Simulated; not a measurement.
# Sc4Sn2Ni4, PBE: a self-consistent calculation at fixed positions

Program: an electronic-structure code (development build), plane waves with its own PAW datasets. The cell is disordered. It was generated, and needn't be a real material.

## Input

Lengths are in Å, energies in eV and positions fractional. Keys for the starting density, mixing and convergence are left out.

```yaml
crystal:
  lattice:
    - [5.659897, -2.408026, -0.008612]
    - [0.535617, 5.142998, -1.110803]
    - [1.235591, -0.225309, 5.844757]
  atoms:
    - { symbol: Sc, position: [0.343589, 0.133309, 0.265296] }
    - { symbol: Sc, position: [0.652494, 0.675203, 0.383434] }
    - { symbol: Sc, position: [0.166107, 0.550432, 0.171582] }
    - { symbol: Sc, position: [0.75783, 0.318675, 0.942953] }
    - { symbol: Sn, position: [0.011362, 0.88402, 0.985075] }
    - { symbol: Sn, position: [0.124665, 0.530337, 0.63359] }
    - { symbol: Ni, position: [0.689426, 0.204827, 0.495085] }
    - { symbol: Ni, position: [0.593152, 0.811488, 0.00222] }
    - { symbol: Ni, position: [0.419703, 0.398645, 0.775344] }
    - { symbol: Ni, position: [0.005287, 0.969039, 0.59644] }
kpoints:
  mp_grid: { grid: [3, 4, 3], shift: [0.0, 0.0, 0.5] }
magnetization:
  spin_polarized: false
scf:
  occupations: { method: fermi_dirac }
  lower_state_search: "off"
hamiltonian:
  pseudopotentials: { kind: paw }
  xc: pbe
basis:
  ecutwfc: 420
```

## Result

- Free energy: -43950.5460 eV per cell, -4395.0546 eV per atom (its zero depends on the PAW datasets)
- Energy extrapolated to zero smearing: -43950.3876 eV per cell
- Valence electrons: 144
- k-points at the start of the run: 19
- Spin: not polarised

Electrons near each atom are the smooth valence density's integral over a sphere (radii in Å: Sc 1.40, Sn 1.40, Ni 1.38). The spheres may overlap, only waves up to 11 Å⁻¹ are summed, and the values aren't ionic charges.

| Atom | Electrons |
|---|---|
| Sc 1 | 9.76 |
| Sc 2 | 9.59 |
| Sc 3 | 9.77 |
| Sc 4 | 9.77 |
| Sn 5 | 12.66 |
| Sn 6 | 12.58 |
| Ni 7 | 17.49 |
| Ni 8 | 17.70 |
| Ni 9 | 17.67 |
| Ni 10 | 17.60 |

Long-wave Fourier components of the smooth valence density, as its integral over the cell times exp(-iG·r), in electrons:

| h k l | d, Å | Re | Im |
|---|---|---|---|
| 1 0 0 | 5.825 | -3.12 | 7.90 |
| 0 0 1 | 5.764 | -1.86 | 14.7 |
| 0 1 0 | 4.989 | 0.82 | -1.31 |
| 1 0 1 | 4.444 | -8.02 | 4.09 |
| 1 -1 0 | 4.377 | 13.3 | 2.10 |
| 0 1 -1 | 4.145 | -11.8 | 28.5 |
| 1 -1 1 | 4.039 | 4.91 | 21.5 |
| 1 0 -1 | 3.821 | -13.2 | -8.31 |
| 0 1 1 | 3.485 | 4.73 | 12.2 |
| 1 1 0 | 3.388 | 16.4 | 25.6 |
| 1 -1 -1 | 3.112 | 5.42 | -5.48 |
| 1 1 -1 | 2.961 | 1.60 | -32.4 |
| 2 0 0 | 2.913 | 10.3 | -25.1 |
| 1 1 1 | 2.883 | -31.6 | 10.1 |

This state isn't known to be the ground state.
